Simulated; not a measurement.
# H2YbSi2, a composed functional: a self-consistent calculation at fixed positions

Program: an electronic-structure code (development build), plane waves with its own PAW datasets. The cell is a known structure type with other elements put in, then strained and with its atoms displaced. It was generated, and needn't be a real material.

## Input

Lengths are in Å, energies in eV and positions fractional. Keys for the starting density, mixing and convergence are left out.

```yaml
crystal:
  lattice:
    - [1.986585, 3.647416, 0.002696]
    - [-1.854796, 3.571328, 0.008523]
    - [-0.006304, 0.007007, 4.574811]
  atoms:
    - { symbol: H, position: [0.348375, 0.325834, 0.131167] }
    - { symbol: H, position: [0.680789, 0.65015, 0.866098] }
    - { symbol: Yb, position: [0.000307, 0.996411, 0.997509] }
    - { symbol: Si, position: [0.337392, 0.326654, 0.466271] }
    - { symbol: Si, position: [0.686434, 0.637603, 0.536447] }
kpoints:
  mp_grid: { grid: [5, 5, 4], shift: [0.5, 0.0, 0.0] }
magnetization:
  spin_polarized: false
scf:
  occupations: { method: cold, width: 0.2682 }
  lower_state_search: "off"
hamiltonian:
  pseudopotentials: { kind: paw }
  xc: { exchange: { pbe: 0.43, b88: 0.57 }, correlation: vwn5 }
basis:
  ecutwfc: 420
```

## Result

- Free energy: -15233.0275 eV per cell, -3046.6055 eV per atom (its zero depends on the PAW datasets)
- Energy extrapolated to zero smearing: -15233.0221 eV per cell
- Valence electrons: 34
- k-points at the start of the run: 51
- Spin: not polarised

Electrons near each atom are the smooth valence density's integral over a sphere (radii in Å: H 0.66, Yb 1.40, Si 1.40). The spheres may overlap, only waves up to 11 Å⁻¹ are summed, and the values aren't ionic charges.

| Atom | Electrons |
|---|---|
| H 1 | 0.78 |
| H 2 | 0.79 |
| Yb 3 | 22.13 |
| Si 4 | 3.89 |
| Si 5 | 3.92 |

Long-wave Fourier components of the smooth valence density, as its integral over the cell times exp(-iG·r), in electrons:

| h k l | d, Å | Re | Im |
|---|---|---|---|
| 0 0 1 | 4.575 | 16.3 | 0.37 |
| 1 1 0 | 3.607 | 15.8 | 0.33 |
| 1 0 0 | 3.444 | 15.6 | 0.15 |
| 0 1 0 | 3.337 | 15.0 | 0.14 |
| 1 1 1 | 2.837 | 17.6 | 0.61 |
| 1 1 -1 | 2.828 | 15.2 | 0.14 |
| 1 0 -1 | 2.753 | 17.1 | -0.38 |
| 1 0 1 | 2.750 | 14.8 | 0.29 |
| 0 1 1 | 2.701 | 14.8 | 0.54 |
| 0 1 -1 | 2.691 | 16.8 | 0.26 |
| 0 0 2 | 2.287 | 14.2 | 0.41 |
| 2 1 0 | 2.074 | 13.8 | 0.10 |
| 1 2 0 | 2.004 | 13.1 | 0.59 |
| 1 1 2 | 1.935 | 12.5 | 0.60 |

This state isn't known to be the ground state.
